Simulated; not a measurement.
# Ni2Th, a composed functional: a self-consistent calculation at fixed positions

Program: an electronic-structure code (development build), plane waves with its own PAW datasets. The cell is a known structure type with other elements put in, then strained and with its atoms displaced. It was generated, and needn't be a real material.

## Input

Lengths are in Å, energies in eV and positions fractional. Keys for the starting density, mixing and convergence are left out.

```yaml
crystal:
  lattice:
    - [0.047365, 4.086484, 0.027958]
    - [4.121558, 0.047365, -0.039458]
    - [2.13244, 2.032929, -4.800506]
  atoms:
    - { symbol: Ni, position: [0.692739, 0.24074, 0.506172] }
    - { symbol: Ni, position: [0.225256, 0.694746, 0.509469] }
    - { symbol: Th, position: [0.039021, 0.032717, 0.975501] }
kpoints:
  mp_grid: { grid: [5, 5, 4], shift: [0.5, 0.0, 0.5] }
magnetization:
  spin_polarized: false
scf:
  occupations: { method: fermi_dirac }
  lower_state_search: "off"
hamiltonian:
  pseudopotentials: { kind: paw }
  xc:
    exchange: { pbe: { weight: 1.0, kappa: 0.532, mu: 0.1417 } }
    correlation: lyp
basis:
  ecutwfc: 420
```

## Result

- Free energy: -24660.1824 eV per cell, -8220.0608 eV per atom (its zero depends on the PAW datasets)
- Energy extrapolated to zero smearing: -24660.1246 eV per cell
- Valence electrons: 48
- k-points at the start of the run: 50
- Spin: not polarised

Electrons near each atom are the smooth valence density's integral over a sphere (radii in Å: Ni 1.38, Th 1.40). The spheres may overlap, only waves up to 11 Å⁻¹ are summed, and the values aren't ionic charges.

| Atom | Electrons |
|---|---|
| Ni 1 | 17.27 |
| Ni 2 | 17.28 |
| Th 3 | 8.41 |

Long-wave Fourier components of the smooth valence density, as the integral over the cell of the density times exp(-iG·r), in electrons:

| h k l | d, Å | Re | Im |
|---|---|---|---|
| 0 0 1 | 4.794 | -24.9 | 2.75 |
| 0 1 1 | 3.813 | 9.59 | 0.35 |
| 1 0 0 | 3.778 | 2.39 | -2.13 |
| 0 1 0 | 3.759 | 1.13 | -2.00 |
| 1 0 1 | 3.739 | 8.72 | 0.23 |
| 1 1 1 | 2.935 | -21.1 | -11.9 |
| 1 -1 0 | 2.868 | -22.2 | -1.55 |
| 0 1 2 | 2.550 | -0.47 | -0.02 |
| 1 0 -1 | 2.535 | 4.52 | -0.28 |
| 1 1 2 | 2.508 | 25.5 | 8.29 |
| 0 1 -1 | 2.501 | 5.97 | 0.10 |
| 1 0 2 | 2.500 | -0.52 | -0.29 |
| 1 1 0 | 2.499 | 24.1 | 9.84 |
| 1 -1 -1 | 2.487 | 26.1 | 2.04 |

This state isn't known to be the ground state. Spin polarisation was switched off, and a magnetic state may lie much lower.
